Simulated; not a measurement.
# Rb4F4, r2SCAN: a self-consistent calculation at fixed positions

Program: an electronic-structure code (development build), plane waves with its own PAW datasets. The cell is a known structure type with other elements put in, at an estimated volume, with no exact symmetry. It was generated, and needn't be a real material.

## Input

Lengths are in Å, energies in eV and positions fractional. Keys for the starting density, mixing and convergence are left out.

```yaml
crystal:
  lattice:
    - [-5.67484594, 0.15080577, 0.04892177]
    - [-0.04892177, -0.07000686, 5.41082775]
    - [-3.01269013, 5.60898861, 2.65986689]
  atoms:
    - { symbol: Rb, position: [0.001591, 0.000867, 0.038818] }
    - { symbol: Rb, position: [0.500659, 0.513193, 0.004126] }
    - { symbol: Rb, position: [0.224313, 0.764982, 0.475907] }
    - { symbol: Rb, position: [0.780492, 0.224201, 0.476784] }
    - { symbol: F, position: [0.284099, 0.277821, 0.497624] }
    - { symbol: F, position: [0.743776, 0.75594, 0.500479] }
    - { symbol: F, position: [0.01204, 0.533069, 0.007658] }
    - { symbol: F, position: [0.545059, 0.043881, 0.939138] }
kpoints:
  mp_grid: { grid: [4, 4, 3], shift: [0.0, 0.0, 0.0] }
magnetization:
  spin_polarized: false
scf:
  occupations: { method: tetrahedron }
  lower_state_search: "off"
hamiltonian:
  pseudopotentials: { kind: paw }
  xc: r2scan
basis:
  ecutwfc: 500
```

## Result

- Free energy: -16361.7539 eV per cell, -2045.2192 eV per atom (its zero depends on the PAW datasets)
- Valence electrons: 64
- k-points at the start of the run: 26
- Spin: not polarised

Electrons near each atom are the smooth valence density's integral over a sphere (radii in Å: Rb 1.40, F 0.96). The spheres may overlap, only waves up to 11 Å⁻¹ are summed, and the values aren't ionic charges.

| Atom | Electrons |
|---|---|
| Rb 1 | 7.51 |
| Rb 2 | 7.50 |
| Rb 3 | 7.49 |
| Rb 4 | 7.54 |
| F 5 | 6.71 |
| F 6 | 6.74 |
| F 7 | 6.72 |
| F 8 | 6.72 |

Long-wave Fourier components of the smooth valence density, as the integral over the cell of the density times exp(-iG·r), in electrons:

| h k l | d, Å | Re | Im |
|---|---|---|---|
| 0 0 1 | 5.561 | -0.56 | -1.73 |
| 1 0 1 | 5.164 | -0.97 | -3.43 |
| 1 0 0 | 4.943 | 0.84 | 1.46 |
| 0 1 0 | 4.915 | 0.64 | 0.15 |
| 0 1 1 | 4.815 | -0.76 | 1.18 |
| 1 1 1 | 3.950 | -0.06 | -3.04 |
| 1 -1 0 | 3.877 | 0.55 | 0.38 |
| 1 -1 1 | 3.267 | -5.07 | -2.93 |
| 1 1 2 | 3.249 | -5.12 | 3.04 |
| 1 1 0 | 3.193 | -3.55 | 6.54 |
| 1 0 2 | 3.182 | 0.36 | -5.00 |
| 1 -1 -1 | 3.100 | -5.52 | 0.86 |
| 0 1 -1 | 3.096 | -1.49 | -1.27 |
| 1 0 -1 | 3.029 | 1.11 | 4.31 |

This state isn't known to be the ground state.
